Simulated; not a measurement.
# Ni2AlGd2, PBE: a self-consistent calculation at fixed positions

Program: an electronic-structure code (development build), plane waves with its own PAW datasets. The cell is a known structure type with other elements put in, then strained and with its atoms displaced. It was generated, and needn't be a real material.

## Input

Lengths are in Å, energies in eV and positions fractional. Keys for the starting density, mixing and convergence are left out.

```yaml
crystal:
  lattice:
    - [-2.058113, 2.802117, 4.337452]
    - [4.145158, -0.005598, 0.017512]
    - [2.050601, 2.794705, -4.336283]
  atoms:
    - { symbol: Ni, position: [0.742167, 0.465102, 0.767398], spin: 2.0 }
    - { symbol: Ni, position: [0.25303, 0.510607, 0.256814], spin: 2.0 }
    - { symbol: Al, position: [0.017759, 0.003854, 0.994965] }
    - { symbol: Gd, position: [0.279202, 0.76748, 0.696704], spin: 7.0 }
    - { symbol: Gd, position: [0.72248, 0.210708, 0.313089], spin: 7.0 }
kpoints:
  mp_grid: { grid: [4, 5, 4], shift: [0.0, 0.5, 0.5] }
magnetization:
  spin_polarized: true
scf:
  occupations: { method: fermi_dirac, width: 0.096 }
hamiltonian:
  pseudopotentials: { kind: paw }
  xc: pbe
basis:
  ecutwfc: 420
```

## Result

- Free energy: -30883.7793 eV per cell, -6176.7559 eV per atom (its zero depends on the PAW datasets)
- Energy extrapolated to zero smearing: -30883.6965 eV per cell
- Valence electrons: 75
- k-points at the start of the run: 40
- Spin: collinear
- Total spin moment of the cell: about 14.5 μB

Electrons near each atom are the smooth valence density's integral over a sphere (radii in Å: Ni 1.38, Al 1.40, Gd 1.40). The spheres may overlap, only waves up to 11 Å⁻¹ are summed, and the values aren't ionic charges. The spin moments are the program's own, from other spheres that don't overlap.

| Atom | Electrons | Spin moment, μB |
|---|---|---|
| Ni 1 | 17.58 | -0.01 |
| Ni 2 | 17.60 | -0.01 |
| Al 3 | 2.24 | -0.01 |
| Gd 4 | 15.74 | 7.00 |
| Gd 5 | 15.74 | 6.99 |

Long-wave Fourier components of the smooth valence density, as its integral over the cell times exp(-iG·r), in electrons:

| h k l | d, Å | Re | Im |
|---|---|---|---|
| 1 0 0 | 4.706 | -4.42 | -0.18 |
| 0 0 1 | 4.705 | -7.30 | 0.29 |
| 1 0 -1 | 4.346 | 9.63 | 2.05 |
| 0 1 0 | 3.754 | -24.1 | -2.00 |
| 1 -1 -1 | 3.729 | -20.0 | -0.97 |
| 1 -1 0 | 3.335 | -24.9 | 1.80 |
| 0 1 1 | 3.327 | -18.2 | -0.83 |
| 1 0 1 | 2.798 | -6.66 | 0.89 |
| 0 1 -1 | 2.654 | 11.6 | 0.88 |
| 1 1 0 | 2.651 | 22.0 | 1.46 |
| 2 -1 -1 | 2.638 | 14.9 | -0.85 |
| 1 -1 -2 | 2.633 | 15.0 | -0.10 |
| 2 0 -1 | 2.573 | 9.57 | -0.07 |
| 1 0 -2 | 2.572 | 16.8 | 1.19 |

This state isn't known to be the ground state.
